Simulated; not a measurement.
# YSn3, a composed functional: a self-consistent calculation at fixed positions

Program: an electronic-structure code (development build), plane waves with its own PAW datasets. The cell is a crystal's, with a point defect. It was generated, and needn't be a real material.

## Input

Lengths are in Å, energies in eV and positions fractional. Keys for the starting density, mixing and convergence are left out.

```yaml
crystal:
  lattice:
    - [4.676102, -0.031603, -0.070625]
    - [-0.031603, 4.771676, 0.01186]
    - [-0.070625, 0.01186, 4.781784]
  atoms:
    - { symbol: "Y", position: [0.010861, 0.501393, 0.509799] }
    - { symbol: Sn, position: [0.500154, 0.004898, 0.502214] }
    - { symbol: Sn, position: [0.495668, 0.50471, 9.4e-05] }
    - { symbol: Sn, position: [0.00472, 0.995985, 0.004998] }
kpoints:
  mp_grid: { grid: [4, 4, 4], shift: [0.0, 0.0, 0.5] }
magnetization:
  spin_polarized: false
scf:
  occupations: { method: fermi_dirac, width: 0.1306 }
  lower_state_search: "off"
hamiltonian:
  pseudopotentials: { kind: paw }
  xc: { exchange: r2scan, correlation: pbe }
basis:
  ecutwfc: 500
```

## Result

- Free energy: -21975.4831 eV per cell, -5493.8708 eV per atom (its zero depends on the PAW datasets)
- Energy extrapolated to zero smearing: -21975.4261 eV per cell
- Valence electrons: 53
- k-points at the start of the run: 32
- Spin: not polarised

Electrons near each atom are the smooth valence density's integral over a sphere (radii in Å: Y 1.40, Sn 1.40). The spheres may overlap, only waves up to 11 Å⁻¹ are summed, and the values aren't ionic charges.

| Atom | Electrons |
|---|---|
| Y 1 | 8.77 |
| Sn 2 | 12.20 |
| Sn 3 | 12.19 |
| Sn 4 | 12.18 |

Long-wave Fourier components of the smooth valence density, as its integral over the cell times exp(-iG·r), in electrons:

| h k l | d, Å | Re | Im |
|---|---|---|---|
| 0 0 1 | 4.780 | 3.21 | 0.29 |
| 0 1 0 | 4.771 | 3.20 | 0.33 |
| 1 0 0 | 4.674 | -3.24 | -1.14 |
| 1 0 -1 | 3.393 | 3.17 | -0.07 |
| 0 1 1 | 3.385 | -3.18 | 0.20 |
| 0 1 -1 | 3.369 | -3.20 | 1.23 |
| 1 -1 0 | 3.361 | 3.13 | 0.11 |
| 1 1 0 | 3.317 | 3.19 | 0.67 |
| 1 0 1 | 3.293 | 3.23 | -0.15 |
| 1 -1 -1 | 2.782 | 27.5 | 0.60 |
| 1 1 -1 | 2.748 | 27.1 | -0.02 |
| 1 -1 1 | 2.718 | 26.7 | -0.66 |
| 1 1 1 | 2.703 | 26.6 | -1.25 |
| 0 0 2 | 2.390 | 23.2 | -1.06 |

This state isn't known to be the ground state.
